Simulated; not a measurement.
# O8Cl2Bi4Tl2, LDA: a self-consistent calculation at fixed positions

Program: an electronic-structure code (development build), plane waves with its own PAW datasets. The cell is a slab in vacuum. It was generated, and needn't be a real material.

## Input

Lengths are in Å, energies in eV and positions fractional. Keys for the starting density, mixing and convergence are left out.

```yaml
crystal:
  lattice:
    - [3.865357, 0.0, 0.0]
    - [-0.001926, 9.757323, 0.0]
    - [0.0, 0.0, 23.76192595]
  atoms:
    - { symbol: O, position: [0.046408, 0.952819, 0.46486507] }
    - { symbol: O, position: [0.021091, 0.116227, 0.60854928] }
    - { symbol: O, position: [0.510907, 0.891598, 0.38652408] }
    - { symbol: O, position: [0.487577, 0.054012, 0.53547688] }
    - { symbol: O, position: [0.012722, 0.231782, 0.41145561] }
    - { symbol: O, position: [0.980916, 0.387992, 0.56830894] }
    - { symbol: O, position: [0.529581, 0.328218, 0.48329421] }
    - { symbol: O, position: [0.493254, 0.473629, 0.64228489] }
    - { symbol: Cl, position: [0.034544, 0.587258, 0.42967912] }
    - { symbol: Cl, position: [0.006698, 0.75227, 0.58094062] }
    - { symbol: Bi, position: [0.498006, 0.853741, 0.47815726] }
    - { symbol: Bi, position: [0.509492, 0.020996, 0.62747069] }
    - { symbol: Bi, position: [0.523068, 0.329141, 0.39123263] }
    - { symbol: Bi, position: [0.52568, 0.498234, 0.54141844] }
    - { symbol: Tl, position: [0.023394, 0.014589, 0.35771511] }
    - { symbol: Tl, position: [0.993666, 0.167769, 0.51106099] }
kpoints:
  mp_grid: { grid: [5, 2, 1], shift: [0.5, 0.0, 0.0] }
magnetization:
  spin_polarized: false
scf:
  occupations: { method: fermi_dirac }
  lower_state_search: "off"
hamiltonian:
  pseudopotentials: { kind: paw }
  xc: lda
efield:
  axis: 3
  dipole_correction: true
  amplitude: 0.159
basis:
  ecutwfc: 420
```

## Result

- Free energy: -77154.9272 eV per cell, -4822.1829 eV per atom (its zero depends on the PAW datasets)
- Energy extrapolated to zero smearing: -77154.7536 eV per cell
- Valence electrons: 148
- k-points at the start of the run: 6
- Spin: not polarised

Electrons near each atom are the smooth valence density's integral over a sphere (radii in Å: O 0.95, Cl 1.28, Bi 1.40, Tl 1.40). The spheres may overlap, only waves up to 11 Å⁻¹ are summed, and the values aren't ionic charges.

| Atom | Electrons |
|---|---|
| O 1 | 5.64 |
| O 2 | 5.57 |
| O 3 | 5.48 |
| O 4 | 5.58 |
| O 5 | 5.59 |
| O 6 | 5.45 |
| O 7 | 5.58 |
| O 8 | 5.19 |
| Cl 9 | 6.10 |
| Cl 10 | 6.10 |
| Bi 11 | 12.82 |
| Bi 12 | 12.68 |
| Bi 13 | 12.70 |
| Bi 14 | 12.70 |
| Tl 15 | 11.19 |
| Tl 16 | 11.13 |

Long-wave Fourier components of the smooth valence density, as its integral over the cell times exp(-iG·r), in electrons:

| h k l | d, Å | Re | Im |
|---|---|---|---|
| 0 0 1 | 23.762 | -125 | -2.42 |
| 0 0 2 | 11.881 | 69.6 | 2.70 |
| 0 1 0 | 9.757 | 21.6 | -20.7 |
| 0 1 1 | 9.026 | -17.5 | 12.4 |
| 0 1 -1 | 9.026 | -13.4 | 20.9 |
| 0 0 3 | 7.921 | -13.1 | -0.55 |
| 0 1 2 | 7.540 | 4.41 | -1.72 |
| 0 1 -2 | 7.540 | -0.61 | -11.9 |
| 0 1 3 | 6.149 | 7.94 | -6.14 |
| 0 1 -3 | 6.149 | 9.11 | 0.08 |
| 0 0 4 | 5.941 | -17.9 | -2.65 |
| 0 1 4 | 5.074 | -11.5 | 10.2 |
| 0 1 -4 | 5.074 | -4.86 | 5.61 |
| 0 2 0 | 4.879 | 22.8 | 12.5 |

This state isn't known to be the ground state.
